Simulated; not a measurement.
# Sm2O2, r2SCAN: a self-consistent calculation at fixed positions

Program: an electronic-structure code (development build), plane waves with its own PAW datasets. The cell is a known structure type with other elements put in, at an estimated volume. It was generated, and needn't be a real material.

## Input

Lengths are in Å, energies in eV and positions fractional. Keys for the starting density, mixing and convergence are left out.

```yaml
crystal:
  lattice:
    - [5.10979031, 2.55489515, 2.55489515]
    - [2.55489515, 5.10979031, 2.55489515]
    - [2.55489515, 2.55489515, 5.10979031]
  atoms:
    - { symbol: Sm, position: [0.0, 0.0, 0.0], spin: 6.0 }
    - { symbol: Sm, position: [0.5, 0.5, 0.5], spin: 6.0 }
    - { symbol: O, position: [0.25, 0.25, 0.25] }
    - { symbol: O, position: [0.75, 0.75, 0.75] }
kpoints:
  mp_grid: { grid: [6, 6, 6], shift: [0.5, 0.5, 0.5] }
magnetization:
  spin_polarized: true
scf:
  occupations: { method: fermi_dirac, width: 0.0285 }
hamiltonian:
  pseudopotentials: { kind: paw }
  xc: r2scan
basis:
  ecutwfc: 500
```

## Result

- Free energy: -17660.6112 eV per cell, -4415.1528 eV per atom (its zero depends on the PAW datasets)
- Energy extrapolated to zero smearing: -17660.6041 eV per cell
- Valence electrons: 44
- k-points at the start of the run: 108 (the crystal's symmetry wasn't imposed)
- Spin: collinear
- Total spin moment of the cell: about 11.8 μB

Electrons near each atom are the smooth valence density's integral over a sphere (radii in Å: Sm 1.40, O 0.95). The spheres may overlap, only waves up to 11 Å⁻¹ are summed, and the values aren't ionic charges. The spin moments are the program's own, from other spheres that don't overlap.

| Atom | Electrons | Spin moment, μB |
|---|---|---|
| Sm 1 | 13.82 | 5.57 |
| Sm 2 | 13.82 | 5.57 |
| O 3 | 5.66 | -0.07 |
| O 4 | 5.66 | -0.07 |

Long-wave Fourier components of the smooth valence density, as its integral over the cell times exp(-iG·r), in electrons:

| h k l | d, Å | Re | Im |
|---|---|---|---|
| 0 1 1 | 2.950 | 8.30 | 0.00 |
| 1 0 1 | 2.950 | 8.31 | 0.00 |
| 1 1 0 | 2.950 | 8.30 | 0.00 |
| 2 2 2 | 2.950 | 8.31 | 0.00 |
| 2 1 1 | 2.555 | 23.0 | 0.00 |
| 1 1 2 | 2.555 | 23.0 | 0.00 |
| 1 2 1 | 2.555 | 23.0 | 0.00 |
| 1 0 -1 | 1.807 | 13.6 | 0.00 |
| 1 -1 0 | 1.807 | 13.6 | 0.00 |
| 0 1 -1 | 1.807 | 13.6 | 0.00 |
| 3 2 3 | 1.807 | 13.6 | 0.00 |
| 3 3 2 | 1.807 | 13.6 | 0.00 |
| 2 3 3 | 1.807 | 13.6 | 0.00 |
| 0 1 2 | 1.727 | 0.03 | 0.00 |

This state isn't known to be the ground state. An open f shell has many self-consistent states, and a run often ends in a higher one.
